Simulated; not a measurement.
# SrNiHSi, a composed functional: a self-consistent calculation at fixed positions

Program: an electronic-structure code (development build), plane waves with its own PAW datasets. The cell is a known structure type with other elements put in, then strained and with its atoms displaced. It was generated, and needn't be a real material.

## Input

Lengths are in Å, energies in eV and positions fractional. Keys for the starting density, mixing and convergence are left out.

```yaml
crystal:
  lattice:
    - [1.949906, 3.530295, 0.066724]
    - [-1.898996, 3.500902, -0.070753]
    - [0.164211, -0.002778, 4.902841]
  atoms:
    - { symbol: Sr, position: [0.00563, 0.008562, 0.988389] }
    - { symbol: Ni, position: [0.674124, 0.655015, 0.53823] }
    - { symbol: H, position: [0.64008, 0.669121, 0.902036] }
    - { symbol: Si, position: [0.321996, 0.339975, 0.435695] }
kpoints:
  mp_grid: { grid: [5, 5, 4], shift: [0.5, 0.5, 0.5] }
magnetization:
  spin_polarized: false
scf:
  occupations: { method: fermi_dirac, width: 0.0719 }
  lower_state_search: "off"
hamiltonian:
  pseudopotentials: { kind: paw }
  xc: { exchange: slater, correlation: lda }
basis:
  ecutwfc: 420
```

## Result

- Free energy: -9843.2482 eV per cell, -2460.8120 eV per atom (its zero depends on the PAW datasets)
- Energy extrapolated to zero smearing: -9843.2261 eV per cell
- Valence electrons: 33
- k-points at the start of the run: 50
- Spin: not polarised

Electrons near each atom are the smooth valence density's integral over a sphere (radii in Å: Sr 1.40, Ni 1.38, H 0.66, Si 1.40). The spheres may overlap, only waves up to 11 Å⁻¹ are summed, and the values aren't ionic charges.

| Atom | Electrons |
|---|---|
| Sr 1 | 8.15 |
| Ni 2 | 17.79 |
| H 3 | 0.65 |
| Si 4 | 3.34 |

Long-wave Fourier components of the smooth valence density, as its integral over the cell times exp(-iG·r), in electrons:

| h k l | d, Å | Re | Im |
|---|---|---|---|
| 0 0 1 | 4.894 | -10.1 | 3.84 |
| 1 1 0 | 3.515 | -2.56 | -12.7 |
| 1 0 0 | 3.393 | -2.37 | 11.9 |
| 0 1 0 | 3.350 | -3.91 | 11.0 |
| 1 0 1 | 2.870 | 6.86 | -11.6 |
| 1 1 -1 | 2.858 | 7.26 | 10.8 |
| 1 1 1 | 2.853 | 14.2 | 8.56 |
| 0 1 -1 | 2.847 | 14.9 | -8.24 |
| 1 0 -1 | 2.713 | 13.0 | -9.02 |
| 0 1 1 | 2.689 | 8.03 | -10.9 |
| 0 0 2 | 2.447 | 14.6 | -4.17 |
| 1 0 2 | 2.044 | 2.11 | 10.7 |
| 0 1 -2 | 2.036 | -6.68 | 4.86 |
| 2 1 0 | 2.014 | 13.2 | -0.36 |

This state isn't known to be the ground state.
